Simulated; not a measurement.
# Pd3Cm, PBE +U: a self-consistent calculation at fixed positions

Program: an electronic-structure code (development build), plane waves with its own PAW datasets. The cell is strained, with displaced atoms. It was generated, and needn't be a real material.

## Input

Lengths are in Å, energies in eV and positions fractional. Keys for the starting density, mixing and convergence are left out.

```yaml
crystal:
  lattice:
    - [4.212349, -0.053743, -0.028355]
    - [-0.053743, 4.382571, -0.035367]
    - [-0.028355, -0.035367, 4.226291]
  atoms:
    - { symbol: Pd, position: [0.008761, 0.500553, 0.490192], spin: 1.0 }
    - { symbol: Pd, position: [0.513308, 0.984841, 0.487942], spin: -1.0 }
    - { symbol: Pd, position: [0.508658, 0.513407, 0.998136], spin: 1.0 }
    - { symbol: Cm, position: [0.009299, 0.02383, 0.014064], spin: -7.0 }
kpoints:
  mp_grid: { grid: [4, 4, 4], shift: [0.0, 0.0, 0.5] }
magnetization:
  spin_polarized: true
scf:
  occupations: { method: fermi_dirac }
hamiltonian:
  pseudopotentials: { kind: paw }
  xc: pbe
  hubbard:
    projectors: all-electron-ortho-atomic
    sites: [{ species: Cm, l: f, u_eff: 4.77 }]
basis:
  ecutwfc: 420
```

## Result

- Free energy: -37115.4159 eV per cell, -9278.8540 eV per atom (its zero depends on the PAW datasets)
- Energy extrapolated to zero smearing: -37115.3945 eV per cell
- Valence electrons: 72
- k-points at the start of the run: 32
- Spin: collinear
- Total spin moment of the cell: about -7.2 μB

Electrons near each atom are the smooth valence density's integral over a sphere (radii in Å: Pd 1.40, Cm 1.40). The spheres may overlap, only waves up to 11 Å⁻¹ are summed, and the values aren't ionic charges. The spin moments are the program's own, from other spheres that don't overlap.

| Atom | Electrons | Spin moment, μB |
|---|---|---|
| Pd 1 | 17.21 | 0.01 |
| Pd 2 | 17.23 | 0.01 |
| Pd 3 | 17.21 | 0.01 |
| Cm 4 | 15.39 | -6.82 |

Eigenvalues of the Hubbard occupation matrices (spin up; spin down):

- Cm 4 5f: 0.01 0.01 0.01 0.01 0.01 0.02 0.02; 1.00 1.00 1.00 1.00 1.00 1.00 1.00

Long-wave Fourier components of the smooth valence density, as its integral over the cell times exp(-iG·r), in electrons:

| h k l | d, Å | Re | Im |
|---|---|---|---|
| 0 1 0 | 4.381 | -1.87 | 0.73 |
| 0 0 1 | 4.226 | -1.75 | -2.93 |
| 1 0 0 | 4.211 | -1.74 | 0.46 |
| 1 -1 0 | 3.075 | -1.95 | 3.98 |
| 0 1 -1 | 3.067 | -2.10 | -0.45 |
| 0 1 1 | 3.016 | -2.22 | -2.72 |
| 1 0 -1 | 3.003 | -2.17 | 0.56 |
| 1 1 0 | 2.998 | -2.42 | -3.03 |
| 1 0 1 | 2.962 | -2.22 | -1.05 |
| 1 -1 1 | 2.488 | 37.0 | -0.47 |
| 1 -1 -1 | 2.484 | 36.4 | -2.04 |
| 1 1 -1 | 2.470 | 36.5 | -4.16 |
| 1 1 1 | 2.421 | 35.4 | -2.48 |
| 0 2 0 | 2.191 | 31.1 | -1.73 |

This state isn't known to be the ground state. An open f shell has many self-consistent states, and a run often ends in a higher one.
